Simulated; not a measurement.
# Eu4Se7Si2, PBE: a self-consistent calculation at fixed positions

Program: an electronic-structure code (development build), plane waves with its own PAW datasets. The cell is a crystal's, with a point defect. It was generated, and needn't be a real material.

## Input

Lengths are in Å, energies in eV and positions fractional. Keys for the starting density, mixing and convergence are left out.

```yaml
crystal:
  lattice:
    - [6.729748, -0.009914, -0.036214]
    - [-0.010033, 6.916952, 0.077249]
    - [-2.727597, 0.095282, 8.111532]
  atoms:
    - { symbol: Eu, position: [0.786748, 0.25063, 0.453673], spin: 7.0 }
    - { symbol: Eu, position: [0.217342, 0.741986, 0.54884], spin: 7.0 }
    - { symbol: Se, position: [0.998357, 0.002016, 0.234933] }
    - { symbol: Se, position: [0.995507, 0.494439, 0.761003] }
    - { symbol: Se, position: [0.010581, 0.006554, 0.765073] }
    - { symbol: Se, position: [0.998552, 0.501399, 0.237218] }
    - { symbol: Se, position: [0.413943, 0.249295, 0.133406] }
    - { symbol: Se, position: [0.583716, 0.750281, 0.863827] }
    - { symbol: Eu, position: [0.721862, 0.254114, 0.924679], spin: 7.0 }
    - { symbol: Eu, position: [0.274137, 0.749251, 0.079937], spin: 7.0 }
    - { symbol: Se, position: [0.618858, 0.75483, 0.439068] }
    - { symbol: Si, position: [0.220681, 0.250677, 0.2957] }
    - { symbol: Si, position: [0.783515, 0.751181, 0.703304] }
kpoints:
  mp_grid: { grid: [3, 3, 3], shift: [0.5, 0.5, 0.5] }
magnetization:
  spin_polarized: true
scf:
  occupations: { method: fermi_dirac, width: 0.0302 }
hamiltonian:
  pseudopotentials: { kind: paw }
  xc: pbe
basis:
  ecutwfc: 420
```

## Result

- Free energy: -74636.6562 eV per cell, -5741.2812 eV per atom (its zero depends on the PAW datasets)
- Energy extrapolated to zero smearing: -74636.6560 eV per cell
- Valence electrons: 188
- k-points at the start of the run: 14
- Spin: collinear
- Total spin moment of the cell: about 28.0 μB

Electrons near each atom are the smooth valence density's integral over a sphere (radii in Å: Eu 1.40, Se 1.40, Si 1.40). The spheres may overlap, only waves up to 11 Å⁻¹ are summed, and the values aren't ionic charges. The spin moments are the program's own, from other spheres that don't overlap.

| Atom | Electrons | Spin moment, μB |
|---|---|---|
| Eu 1 | 14.79 | 6.84 |
| Eu 2 | 14.81 | 6.83 |
| Se 3 | 15.18 | -0.03 |
| Se 4 | 15.20 | -0.02 |
| Se 5 | 15.15 | -0.02 |
| Se 6 | 15.19 | -0.03 |
| Se 7 | 15.19 | -0.02 |
| Se 8 | 15.17 | -0.01 |
| Eu 9 | 14.77 | 6.89 |
| Eu 10 | 14.77 | 6.88 |
| Se 11 | 15.19 | -0.01 |
| Si 12 | 3.74 | -0.02 |
| Si 13 | 3.99 | 0.01 |

Long-wave Fourier components of the smooth valence density, as its integral over the cell times exp(-iG·r), in electrons:

| h k l | d, Å | Re | Im |
|---|---|---|---|
| 0 0 1 | 8.095 | 6.89 | -5.75 |
| 0 1 0 | 6.916 | -0.70 | 13.5 |
| 1 0 0 | 6.367 | 25.2 | 9.19 |
| 1 0 -1 | 6.046 | 4.83 | -12.8 |
| 0 1 1 | 5.317 | -14.6 | -13.8 |
| 0 1 -1 | 5.201 | 15.5 | -12.8 |
| 1 1 0 | 4.695 | 22.9 | -11.6 |
| 1 -1 0 | 4.674 | -23.8 | 10.3 |
| 1 -1 -1 | 4.580 | 10.8 | -7.62 |
| 1 1 -1 | 4.524 | -11.5 | 5.08 |
| 1 0 1 | 4.365 | -24.8 | -4.98 |
| 1 0 -2 | 4.063 | -3.59 | 14.0 |
| 0 0 2 | 4.048 | -14.1 | 7.92 |
| 1 1 1 | 3.716 | 10.9 | 11.0 |

This state isn't known to be the ground state.
